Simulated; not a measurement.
# O7P2Cl2Sn4, r2SCAN: a self-consistent calculation at fixed positions

Program: an electronic-structure code (development build), plane waves with its own PAW datasets. The cell is a crystal's, with a point defect. It was generated, and needn't be a real material.

## Input

Lengths are in Å, energies in eV and positions fractional. Keys for the starting density, mixing and convergence are left out.

```yaml
crystal:
  lattice:
    - [-13.705079, 0.011904, 0.002187]
    - [-0.000767, -0.021452, 4.827302]
    - [-0.004201, 4.376155, 2.394025]
  atoms:
    - { symbol: O, position: [0.831825, 0.309584, 0.602372] }
    - { symbol: O, position: [0.15605, 0.880655, 0.408592] }
    - { symbol: O, position: [0.336959, 0.859251, 0.434535] }
    - { symbol: O, position: [0.764669, 0.928644, 0.080147] }
    - { symbol: O, position: [0.26095, 0.005335, 0.92652] }
    - { symbol: P, position: [0.746783, 0.029909, 0.790702] }
    - { symbol: P, position: [0.258297, 0.810275, 0.258254] }
    - { symbol: Cl, position: [0.010255, 0.527002, 0.99324] }
    - { symbol: Cl, position: [0.49309, 0.501339, 0.996326] }
    - { symbol: O, position: [0.763795, 0.78213, 0.665621] }
    - { symbol: O, position: [0.241974, 0.380723, 0.398658] }
    - { symbol: Sn, position: [0.876328, 0.810442, 0.389543] }
    - { symbol: Sn, position: [0.11346, 0.211875, 0.592366] }
    - { symbol: Sn, position: [0.622926, 0.780076, 0.384156] }
    - { symbol: Sn, position: [0.387092, 0.140411, 0.625348] }
kpoints:
  mp_grid: { grid: [2, 4, 4], shift: [0.0, 0.0, 0.5] }
magnetization:
  spin_polarized: false
scf:
  occupations: { method: fermi_dirac }
  lower_state_search: "off"
hamiltonian:
  pseudopotentials: { kind: paw }
  xc: r2scan
total_charge: -1
basis:
  ecutwfc: 500
```

## Result

- Free energy: -31813.3434 eV per cell, -2120.8896 eV per atom (its zero depends on the PAW datasets)
- Energy extrapolated to zero smearing: -31813.2915 eV per cell
- Valence electrons: 123
- k-points at the start of the run: 16
- Spin: not polarised

Electrons near each atom are the smooth valence density's integral over a sphere (radii in Å: O 0.95, P 1.39, Cl 1.28, Sn 1.40). The spheres may overlap, only waves up to 11 Å⁻¹ are summed, and the values aren't ionic charges.

| Atom | Electrons |
|---|---|
| O 1 | 5.78 |
| O 2 | 5.76 |
| O 3 | 6.01 |
| O 4 | 6.28 |
| O 5 | 6.02 |
| P 6 | 8.84 |
| P 7 | 8.69 |
| Cl 8 | 6.21 |
| Cl 9 | 6.19 |
| O 10 | 5.93 |
| O 11 | 5.78 |
| Sn 12 | 12.34 |
| Sn 13 | 12.17 |
| Sn 14 | 12.00 |
| Sn 15 | 12.14 |

Long-wave Fourier components of the smooth valence density, as its integral over the cell times exp(-iG·r), in electrons:

| h k l | d, Å | Re | Im |
|---|---|---|---|
| 1 0 0 | 13.705 | 3.70 | -4.22 |
| 2 0 0 | 6.853 | -21.4 | 6.70 |
| 3 0 0 | 4.568 | -7.20 | -5.51 |
| 0 0 1 | 4.387 | -32.0 | -0.61 |
| 0 1 0 | 4.245 | 20.7 | 10.6 |
| 0 1 1 | 4.213 | 14.2 | 1.13 |
| 1 0 1 | 4.180 | -0.89 | 5.10 |
| 1 0 -1 | 4.176 | -5.96 | 5.21 |
| 1 -1 0 | 4.056 | 19.6 | 0.21 |
| 1 1 0 | 4.055 | -24.1 | -5.99 |
| 1 1 1 | 4.029 | 21.9 | 3.62 |
| 1 -1 -1 | 4.026 | -17.6 | 2.57 |
| 2 0 1 | 3.697 | 4.10 | -0.51 |
| 2 0 -1 | 3.692 | 15.1 | -2.36 |

This state isn't known to be the ground state.
